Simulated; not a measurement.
# Sb2O8Li6, a composed functional: a self-consistent calculation at fixed positions

Program: an electronic-structure code (development build), plane waves with its own PAW datasets. The cell is strained, with displaced atoms. It was generated, and needn't be a real material.

## Input

Lengths are in Å, energies in eV and positions fractional. Keys for the starting density, mixing and convergence are left out.

```yaml
crystal:
  lattice:
    - [5.236052, -0.017012, -0.033106]
    - [-0.020099, 6.003705, -0.046918]
    - [-1.718303, -0.031978, 4.919969]
  atoms:
    - { symbol: Sb, position: [0.013276, 0.144853, 0.239478] }
    - { symbol: Sb, position: [0.999917, 0.854563, 0.757548] }
    - { symbol: O, position: [0.224829, 0.09902, 0.996577] }
    - { symbol: O, position: [0.781765, 0.099669, 0.498045] }
    - { symbol: O, position: [0.750169, 0.907203, 0.005024] }
    - { symbol: O, position: [0.218716, 0.901201, 0.491627] }
    - { symbol: O, position: [0.747987, 0.35276, 0.042762] }
    - { symbol: O, position: [0.252061, 0.352291, 0.486525] }
    - { symbol: O, position: [0.250231, 0.638452, 0.977048] }
    - { symbol: O, position: [0.768585, 0.644337, 0.546316] }
    - { symbol: Li, position: [0.9729, 0.615553, 0.244674] }
    - { symbol: Li, position: [0.019105, 0.382614, 0.759399] }
    - { symbol: Li, position: [0.489377, 0.151771, 0.751071] }
    - { symbol: Li, position: [0.501485, 0.844774, 0.225842] }
    - { symbol: Li, position: [0.491439, 0.412099, 0.247595] }
    - { symbol: Li, position: [0.517128, 0.585731, 0.746128] }
kpoints:
  mp_grid: { grid: [4, 3, 4], shift: [0.0, 0.5, 0.5] }
magnetization:
  spin_polarized: false
scf:
  occupations: { method: methfessel_paxton, width: 0.1054 }
  lower_state_search: "off"
hamiltonian:
  pseudopotentials: { kind: paw }
  xc:
    exchange: { pbe: { weight: 1.0, kappa: 0.578, mu: 0.2639 } }
    correlation: lda
basis:
  ecutwfc: 420
```

## Result

- Free energy: -19013.3489 eV per cell, -1188.3343 eV per atom (its zero depends on the PAW datasets)
- Energy extrapolated to zero smearing: -19013.3489 eV per cell
- Valence electrons: 96
- k-points at the start of the run: 24
- Spin: not polarised

Electrons near each atom are the smooth valence density's integral over a sphere (radii in Å: Sb 1.40, O 0.95, Li 1.40). The spheres may overlap, only waves up to 11 Å⁻¹ are summed, and the values aren't ionic charges.

| Atom | Electrons |
|---|---|
| Sb 1 | 14.05 |
| Sb 2 | 14.01 |
| O 3 | 5.83 |
| O 4 | 5.75 |
| O 5 | 5.76 |
| O 6 | 5.77 |
| O 7 | 5.80 |
| O 8 | 5.80 |
| O 9 | 5.78 |
| O 10 | 5.85 |
| Li 11 | 3.15 |
| Li 12 | 3.23 |
| Li 13 | 3.38 |
| Li 14 | 3.37 |
| Li 15 | 3.16 |
| Li 16 | 3.17 |

Long-wave Fourier components of the smooth valence density, as the integral over the cell of the density times exp(-iG·r), in electrons:

| h k l | d, Å | Re | Im |
|---|---|---|---|
| 0 1 0 | 6.003 | 14.7 | -0.48 |
| 1 0 0 | 4.932 | 22.0 | -0.76 |
| 0 0 1 | 4.909 | 1.77 | 0.08 |
| 1 0 -1 | 4.269 | -0.58 | -0.07 |
| 1 -1 0 | 3.832 | 13.9 | -0.54 |
| 0 1 -1 | 3.829 | 15.7 | 0.67 |
| 1 1 0 | 3.790 | 11.2 | -0.30 |
| 0 1 1 | 3.771 | -14.1 | -0.53 |
| 1 1 -1 | 3.485 | 18.3 | 0.24 |
| 1 -1 -1 | 3.473 | -17.6 | 0.91 |
| 1 0 1 | 3.010 | -0.82 | 0.29 |
| 0 2 0 | 3.002 | -1.83 | -0.32 |
| 1 -1 1 | 2.709 | 7.17 | 2.05 |
| 1 1 1 | 2.673 | -8.60 | -1.73 |

This state isn't known to be the ground state.
